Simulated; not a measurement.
# Dy2S4Rb2, PBE: a self-consistent calculation at fixed positions

Program: an electronic-structure code (development build), plane waves with its own PAW datasets. The cell is strained, with displaced atoms. It was generated, and needn't be a real material.

## Input

Lengths are in Å, energies in eV and positions fractional. Keys for the starting density, mixing and convergence are left out.

```yaml
crystal:
  lattice:
    - [6.142474, 3.441475, -0.02318]
    - [-2.133724, 3.590834, -0.006135]
    - [2.031478, 1.124603, 7.568717]
  atoms:
    - { symbol: Dy, position: [0.004225, 0.476969, 0.485919] }
    - { symbol: Dy, position: [0.4877, 0.03095, 0.506009] }
    - { symbol: S, position: [0.251462, 0.469189, 0.705892] }
    - { symbol: S, position: [0.787249, 0.99673, 0.683382] }
    - { symbol: S, position: [0.238271, 0.021612, 0.305086] }
    - { symbol: S, position: [0.732406, 0.490178, 0.303706] }
    - { symbol: Rb, position: [0.017139, 0.012222, 0.989702] }
    - { symbol: Rb, position: [0.507568, 0.499092, 0.014518] }
kpoints:
  mp_grid: { grid: [3, 4, 3], shift: [0.0, 0.0, 0.5] }
magnetization:
  spin_polarized: false
scf:
  occupations: { method: fermi_dirac }
  lower_state_search: "off"
hamiltonian:
  pseudopotentials: { kind: paw }
  xc: pbe
basis:
  ecutwfc: 420
```

## Result

- Free energy: -31359.8403 eV per cell, -3919.9800 eV per atom (its zero depends on the PAW datasets)
- Energy extrapolated to zero smearing: -31359.0707 eV per cell
- Valence electrons: 82
- k-points at the start of the run: 19
- Spin: not polarised

Electrons near each atom are the smooth valence density's integral over a sphere (radii in Å: Dy 1.40, S 1.32, Rb 1.40). The spheres may overlap, only waves up to 11 Å⁻¹ are summed, and the values aren't ionic charges.

| Atom | Electrons |
|---|---|
| Dy 1 | 17.84 |
| Dy 2 | 17.81 |
| S 3 | 5.34 |
| S 4 | 5.31 |
| S 5 | 5.38 |
| S 6 | 5.33 |
| Rb 7 | 7.50 |
| Rb 8 | 7.48 |

Long-wave Fourier components of the smooth valence density, as the integral over the cell of the density times exp(-iG·r), in electrons:

| h k l | d, Å | Re | Im |
|---|---|---|---|
| 0 0 1 | 7.576 | -28.3 | -1.16 |
| 1 0 0 | 6.736 | 1.01 | -2.43 |
| 1 0 1 | 5.966 | 0.07 | 0.93 |
| 1 0 -1 | 4.436 | -0.75 | 0.77 |
| 0 1 0 | 4.176 | -0.10 | -7.18 |
| 1 0 2 | 3.807 | 0.34 | 3.49 |
| 0 0 2 | 3.788 | 27.8 | 1.17 |
| 0 1 -1 | 3.662 | -0.32 | 2.34 |
| 0 1 1 | 3.652 | -0.57 | 7.28 |
| 1 -1 0 | 3.587 | -14.7 | -1.93 |
| 1 1 0 | 3.512 | -17.2 | -1.23 |
| 2 0 1 | 3.474 | -16.0 | -3.74 |
| 1 -1 1 | 3.459 | 23.9 | 2.15 |
| 1 1 1 | 3.384 | 24.2 | -0.80 |

This state isn't known to be the ground state. Spin polarisation was switched off, and a magnetic state may lie much lower.
